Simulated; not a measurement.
# Cs3Se2O8H, a composed functional: a self-consistent calculation at fixed positions

Program: an electronic-structure code (development build), plane waves with its own PAW datasets. The cell is strained, with displaced atoms. It was generated, and needn't be a real material.

## Input

Lengths are in Å, energies in eV and positions fractional. Keys for the starting density, mixing and convergence are left out.

```yaml
crystal:
  lattice:
    - [5.479521, 3.044094, -0.008339]
    - [5.561886, -3.18463, -0.049126]
    - [3.311932, -0.091523, -7.931749]
  atoms:
    - { symbol: Cs, position: [0.995857, 0.001208, 0.994244] }
    - { symbol: Cs, position: [0.180668, 0.206151, 0.39689] }
    - { symbol: Cs, position: [0.801206, 0.804758, 0.608866] }
    - { symbol: Se, position: [0.419819, 0.425743, 0.778347] }
    - { symbol: Se, position: [0.565794, 0.57523, 0.231958] }
    - { symbol: O, position: [0.69074, 0.278564, 0.319642] }
    - { symbol: O, position: [0.725524, 0.291055, 0.693647] }
    - { symbol: O, position: [0.303925, 0.72253, 0.692734] }
    - { symbol: O, position: [0.270531, 0.709814, 0.318869] }
    - { symbol: O, position: [0.399147, 0.372751, 0.981458] }
    - { symbol: O, position: [0.613369, 0.611835, 0.020385] }
    - { symbol: O, position: [0.277447, 0.283112, 0.743628] }
    - { symbol: O, position: [0.701218, 0.710699, 0.262286] }
    - { symbol: H, position: [0.499576, 0.49811, 0.999821] }
kpoints:
  mp_grid: { grid: [4, 4, 3], shift: [0.5, 0.0, 0.0] }
magnetization:
  spin_polarized: false
scf:
  occupations: { method: fermi_dirac }
  lower_state_search: "off"
hamiltonian:
  pseudopotentials: { kind: paw }
  xc: { exchange: r2scan, correlation: pbe }
basis:
  ecutwfc: 500
```

## Result

- Free energy: -32574.4534 eV per cell, -2326.7467 eV per atom (its zero depends on the PAW datasets)
- Energy extrapolated to zero smearing: -32574.4534 eV per cell
- Valence electrons: 108
- k-points at the start of the run: 24
- Spin: not polarised

Electrons near each atom are the smooth valence density's integral over a sphere (radii in Å: Cs 1.40, Se 1.40, O 0.95, H 0.66). The spheres may overlap, only waves up to 11 Å⁻¹ are summed, and the values aren't ionic charges.

| Atom | Electrons |
|---|---|
| Cs 1 | 6.71 |
| Cs 2 | 6.70 |
| Cs 3 | 6.70 |
| Se 4 | 18.15 |
| Se 5 | 18.46 |
| O 6 | 5.83 |
| O 7 | 5.80 |
| O 8 | 5.83 |
| O 9 | 5.85 |
| O 10 | 5.88 |
| O 11 | 5.81 |
| O 12 | 5.72 |
| O 13 | 5.85 |
| H 14 | 0.64 |

Long-wave Fourier components of the smooth valence density, as its integral over the cell times exp(-iG·r), in electrons:

| h k l | d, Å | Re | Im |
|---|---|---|---|
| 0 0 1 | 7.914 | 2.63 | 0.64 |
| 0 1 0 | 5.355 | -30.4 | -0.55 |
| 1 1 1 | 5.323 | -19.3 | 0.00 |
| 1 0 0 | 5.266 | -31.1 | -0.55 |
| 1 1 0 | 5.083 | 27.1 | -0.01 |
| 0 1 1 | 4.961 | 9.60 | 0.00 |
| 1 0 1 | 4.830 | 8.02 | 0.95 |
| 0 1 -1 | 4.048 | -23.1 | -1.43 |
| 1 0 -1 | 4.042 | -23.2 | -1.37 |
| 1 1 2 | 3.959 | -17.9 | 2.40 |
| 0 0 2 | 3.957 | -30.6 | 3.17 |
| 1 1 -1 | 3.675 | 30.9 | 1.82 |
| 0 1 2 | 3.573 | 33.1 | -2.33 |
| 1 0 2 | 3.501 | 32.6 | 0.14 |

This state isn't known to be the ground state.
